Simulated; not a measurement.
# O8Nb2Sc2, PBE: a self-consistent calculation at fixed positions

Program: an electronic-structure code (development build), plane waves with its own PAW datasets. The cell is disordered. It was generated, and needn't be a real material.

## Input

Lengths are in Å, energies in eV and positions fractional. Keys for the starting density, mixing and convergence are left out.

```yaml
crystal:
  lattice:
    - [4.774566, 1.552136, -0.104559]
    - [-1.439168, 4.950369, 0.349753]
    - [-1.002449, -0.274804, 5.667702]
  atoms:
    - { symbol: O, position: [0.515937, 0.250381, 0.888288] }
    - { symbol: O, position: [0.345509, 0.308047, 0.100364] }
    - { symbol: O, position: [0.126264, 0.864643, 0.689175] }
    - { symbol: O, position: [0.087921, 0.08405, 0.420406] }
    - { symbol: O, position: [0.049284, 0.64597, 0.491919] }
    - { symbol: O, position: [0.174219, 0.033766, 0.152327] }
    - { symbol: O, position: [0.051012, 0.786618, 0.982086] }
    - { symbol: O, position: [0.792782, 0.868458, 0.358029] }
    - { symbol: Nb, position: [0.432843, 0.383697, 0.48826] }
    - { symbol: Nb, position: [0.800025, 0.482538, 0.162897] }
    - { symbol: Sc, position: [0.002767, 0.288466, 0.760238] }
    - { symbol: Sc, position: [0.608214, 0.854038, 0.733815] }
kpoints:
  mp_grid: { grid: [4, 4, 3], shift: [0.0, 0.5, 0.5] }
magnetization:
  spin_polarized: false
scf:
  occupations: { method: fermi_dirac }
  lower_state_search: "off"
hamiltonian:
  pseudopotentials: { kind: paw }
  xc: pbe
basis:
  ecutwfc: 420
```

## Result

- Free energy: -17895.3501 eV per cell, -1491.2792 eV per atom (its zero depends on the PAW datasets)
- Energy extrapolated to zero smearing: -17895.1891 eV per cell
- Valence electrons: 96
- k-points at the start of the run: 24
- Spin: not polarised

Electrons near each atom are the smooth valence density's integral over a sphere (radii in Å: O 0.95, Nb 1.40, Sc 1.40). The spheres may overlap, only waves up to 11 Å⁻¹ are summed, and the values aren't ionic charges.

| Atom | Electrons |
|---|---|
| O 1 | 5.58 |
| O 2 | 5.57 |
| O 3 | 5.53 |
| O 4 | 5.48 |
| O 5 | 5.58 |
| O 6 | 5.42 |
| O 7 | 5.48 |
| O 8 | 5.44 |
| Nb 9 | 11.29 |
| Nb 10 | 11.12 |
| Sc 11 | 9.59 |
| Sc 12 | 9.51 |

Long-wave Fourier components of the smooth valence density, as the integral over the cell of the density times exp(-iG·r), in electrons:

| h k l | d, Å | Re | Im |
|---|---|---|---|
| 0 0 1 | 5.628 | -3.95 | 2.65 |
| 0 1 0 | 5.150 | -1.22 | -6.07 |
| 1 0 0 | 4.915 | 9.77 | -2.63 |
| 1 0 -1 | 4.143 | -1.77 | 5.36 |
| 0 1 1 | 3.954 | -2.45 | 1.78 |
| 0 1 -1 | 3.662 | 1.89 | -10.2 |
| 1 1 0 | 3.638 | -2.93 | 3.69 |
| 1 -1 0 | 3.478 | 14.1 | -15.0 |
| 1 0 1 | 3.377 | 0.54 | -0.92 |
| 1 -1 -1 | 3.258 | 6.46 | 0.66 |
| 1 1 -1 | 3.199 | -1.18 | -5.08 |
| 1 1 1 | 2.929 | -3.12 | -5.82 |
| 0 0 2 | 2.814 | -1.29 | -2.72 |
| 1 -1 1 | 2.729 | -16.5 | -17.2 |

This state isn't known to be the ground state.
